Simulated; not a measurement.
# Cl7Mn2Rb3Co, r2SCAN: a self-consistent calculation at fixed positions

Program: an electronic-structure code (development build), plane waves with its own PAW datasets. The cell is a crystal's, with a point defect. It was generated, and needn't be a real material.

## Input

Lengths are in Å, energies in eV and positions fractional. Keys for the starting density, mixing and convergence are left out.

```yaml
crystal:
  lattice:
    - [0.011301, 5.111686, -0.014013]
    - [5.190053, 0.011301, 0.006955]
    - [2.582676, 2.59776, -13.491981]
  atoms:
    - { symbol: Cl, position: [0.995945, 0.001044, 0.007407] }
    - { symbol: Mn, position: [0.400325, 0.398249, 0.210372] }
    - { symbol: Mn, position: [0.598548, 0.597883, 0.796763] }
    - { symbol: Cl, position: [0.584231, 0.101592, 0.81872] }
    - { symbol: Cl, position: [0.073882, 0.59489, 0.815621] }
    - { symbol: Cl, position: [0.401991, 0.906951, 0.188651] }
    - { symbol: Cl, position: [0.878433, 0.415214, 0.191543] }
    - { symbol: Cl, position: [0.31427, 0.294347, 0.394188] }
    - { symbol: Cl, position: [0.683052, 0.67963, 0.606155] }
    - { symbol: Rb, position: [0.488056, 0.499919, 0.999641] }
    - { symbol: Rb, position: [0.175844, 0.203776, 0.634738] }
    - { symbol: Rb, position: [0.832975, 0.825983, 0.358304] }
    - { symbol: Co, position: [0.275454, 0.809884, 0.475614] }
kpoints:
  mp_grid: { grid: [4, 4, 2], shift: [0.0, 0.0, 0.5] }
magnetization:
  spin_polarized: false
scf:
  occupations: { method: fermi_dirac, width: 0.018 }
  lower_state_search: "off"
hamiltonian:
  pseudopotentials: { kind: paw }
  xc: r2scan
basis:
  ecutwfc: 500
```

## Result

- Free energy: -30363.6185 eV per cell, -2335.6630 eV per atom (its zero depends on the PAW datasets)
- Energy extrapolated to zero smearing: -30363.5996 eV per cell
- Valence electrons: 123
- k-points at the start of the run: 16
- Spin: not polarised

Electrons near each atom are the smooth valence density's integral over a sphere (radii in Å: Cl 1.28, Mn 1.40, Rb 1.40, Co 1.39). The spheres may overlap, only waves up to 11 Å⁻¹ are summed, and the values aren't ionic charges.

| Atom | Electrons |
|---|---|
| Cl 1 | 6.15 |
| Mn 2 | 13.98 |
| Mn 3 | 13.92 |
| Cl 4 | 6.19 |
| Cl 5 | 6.20 |
| Cl 6 | 6.19 |
| Cl 7 | 6.21 |
| Cl 8 | 6.20 |
| Cl 9 | 6.16 |
| Rb 10 | 7.46 |
| Rb 11 | 7.45 |
| Rb 12 | 7.47 |
| Co 13 | 15.97 |

Long-wave Fourier components of the smooth valence density, as its integral over the cell times exp(-iG·r), in electrons:

| h k l | d, Å | Re | Im |
|---|---|---|---|
| 0 0 1 | 13.488 | -4.25 | -3.48 |
| 0 0 2 | 6.744 | -11.4 | 5.93 |
| 0 1 0 | 5.099 | -15.1 | 13.0 |
| 0 1 1 | 5.094 | -20.9 | -15.6 |
| 1 0 1 | 5.027 | -18.3 | 15.7 |
| 1 0 0 | 5.017 | -22.4 | -14.4 |
| 0 1 -1 | 4.500 | -2.28 | -10.1 |
| 0 0 3 | 4.496 | -24.3 | -3.94 |
| 0 1 2 | 4.490 | 7.74 | 15.0 |
| 1 0 2 | 4.454 | 8.20 | -16.0 |
| 1 0 -1 | 4.434 | 9.20 | 14.4 |
| 0 1 -2 | 3.745 | 31.1 | 10.5 |
| 0 1 3 | 3.735 | 22.8 | -16.7 |
| 1 0 3 | 3.721 | 18.0 | 10.1 |

This state isn't known to be the ground state.
